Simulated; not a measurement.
# Br2AgSb, BLYP: a self-consistent calculation at fixed positions

Program: an electronic-structure code (development build), plane waves with its own PAW datasets. The cell is a known structure type with other elements put in, then strained and with its atoms displaced. It was generated, and needn't be a real material.

## Input

Lengths are in Å, energies in eV and positions fractional. Keys for the starting density, mixing and convergence are left out.

```yaml
crystal:
  lattice:
    - [4.328057, 0.044034, 0.017222]
    - [-2.125894, 3.679685, -0.055001]
    - [-2.123192, 1.124409, 7.090842]
  atoms:
    - { symbol: Br, position: [0.242702, 0.712028, 0.773497] }
    - { symbol: Br, position: [0.764941, 0.228131, 0.260778] }
    - { symbol: Ag, position: [0.507728, 0.516753, 0.484485] }
    - { symbol: Sb, position: [0.999851, 0.03274, 0.978018] }
kpoints:
  mp_grid: { grid: [5, 5, 3], shift: [0.0, 0.5, 0.0] }
magnetization:
  spin_polarized: false
scf:
  occupations: { method: gaussian, width: 0.1443 }
  lower_state_search: "off"
hamiltonian:
  pseudopotentials: { kind: paw }
  xc: blyp
basis:
  ecutwfc: 420
```

## Result

- Free energy: -19695.8380 eV per cell, -4923.9595 eV per atom (its zero depends on the PAW datasets)
- Energy extrapolated to zero smearing: -19695.8252 eV per cell
- Valence electrons: 48
- k-points at the start of the run: 38
- Spin: not polarised

Electrons near each atom are the smooth valence density's integral over a sphere (radii in Å: Br 1.40, Ag 1.40, Sb 1.40). The spheres may overlap, only waves up to 11 Å⁻¹ are summed, and the values aren't ionic charges.

| Atom | Electrons |
|---|---|
| Br 1 | 6.04 |
| Br 2 | 6.02 |
| Ag 3 | 17.84 |
| Sb 4 | 12.90 |

Long-wave Fourier components of the smooth valence density, as its integral over the cell times exp(-iG·r), in electrons:

| h k l | d, Å | Re | Im |
|---|---|---|---|
| 0 0 1 | 7.113 | -3.80 | 0.03 |
| 1 0 0 | 3.709 | -3.57 | 0.74 |
| 0 1 0 | 3.661 | -4.59 | -0.68 |
| 1 -1 -1 | 3.636 | -4.55 | 1.27 |
| 1 0 -1 | 3.560 | 16.5 | -4.03 |
| 0 0 2 | 3.557 | 16.2 | 7.01 |
| 1 -1 0 | 3.519 | 16.6 | 4.35 |
| 0 1 1 | 3.469 | 16.6 | -1.34 |
| 0 1 -1 | 3.077 | 26.8 | -3.89 |
| 1 0 1 | 3.071 | 27.5 | 1.09 |
| 1 -1 -2 | 3.014 | 27.1 | -2.36 |
| 1 0 -2 | 2.833 | -4.46 | 0.46 |
| 1 -1 1 | 2.824 | -4.23 | 1.01 |
| 0 1 2 | 2.762 | -3.81 | -0.46 |

This state isn't known to be the ground state.
